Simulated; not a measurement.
# Ga3Nb, PBE: a self-consistent calculation at fixed positions

Program: an electronic-structure code (development build), plane waves with its own PAW datasets. The cell is strained, with displaced atoms. It was generated, and needn't be a real material.

## Input

Lengths are in Å, energies in eV and positions fractional. Keys for the starting density, mixing and convergence are left out.

```yaml
crystal:
  lattice:
    - [0.057081, 3.726033, -0.088805]
    - [3.814563, 0.057081, 0.00131]
    - [1.934319, 1.99346, -4.378687]
  atoms:
    - { symbol: Ga, position: [0.501013, 0.567488, 0.016501] }
    - { symbol: Ga, position: [0.676508, 0.233647, 0.509691] }
    - { symbol: Ga, position: [0.302917, 0.880403, 0.458253] }
    - { symbol: Nb, position: [0.894746, 0.036288, 0.042571] }
kpoints:
  mp_grid: { grid: [5, 5, 4], shift: [0.0, 0.5, 0.0] }
magnetization:
  spin_polarized: false
scf:
  occupations: { method: fermi_dirac }
  lower_state_search: "off"
hamiltonian:
  pseudopotentials: { kind: paw }
  xc: pbe
basis:
  ecutwfc: 420
```

## Result

- Free energy: -15899.7335 eV per cell, -3974.9334 eV per atom (its zero depends on the PAW datasets)
- Energy extrapolated to zero smearing: -15899.7243 eV per cell
- Valence electrons: 52
- k-points at the start of the run: 51
- Spin: not polarised

Electrons near each atom are the smooth valence density's integral over a sphere (radii in Å: Ga 1.40, Nb 1.40). The spheres may overlap, only waves up to 11 Å⁻¹ are summed, and the values aren't ionic charges.

| Atom | Electrons |
|---|---|
| Ga 1 | 12.48 |
| Ga 2 | 12.51 |
| Ga 3 | 12.74 |
| Nb 4 | 11.70 |

Long-wave Fourier components of the smooth valence density, as its integral over the cell times exp(-iG·r), in electrons:

| h k l | d, Å | Re | Im |
|---|---|---|---|
| 0 0 1 | 4.331 | -1.37 | -5.73 |
| 0 1 0 | 3.492 | 7.04 | -0.83 |
| 0 1 1 | 3.488 | -7.06 | 2.60 |
| 1 0 1 | 3.480 | 2.14 | 4.93 |
| 1 0 0 | 3.362 | -11.1 | 4.41 |
| 1 1 1 | 2.705 | 0.47 | -0.80 |
| 1 -1 0 | 2.624 | -4.03 | 1.03 |
| 1 0 2 | 2.336 | -3.92 | 1.96 |
| 1 1 2 | 2.329 | 24.2 | -6.33 |
| 0 1 -1 | 2.304 | -10.7 | 6.66 |
| 0 1 2 | 2.300 | -0.78 | 0.96 |
| 1 -1 1 | 2.279 | 24.0 | 12.5 |
| 1 1 0 | 2.261 | 20.4 | -4.10 |
| 1 0 -1 | 2.231 | 3.08 | 2.51 |

This state isn't known to be the ground state.
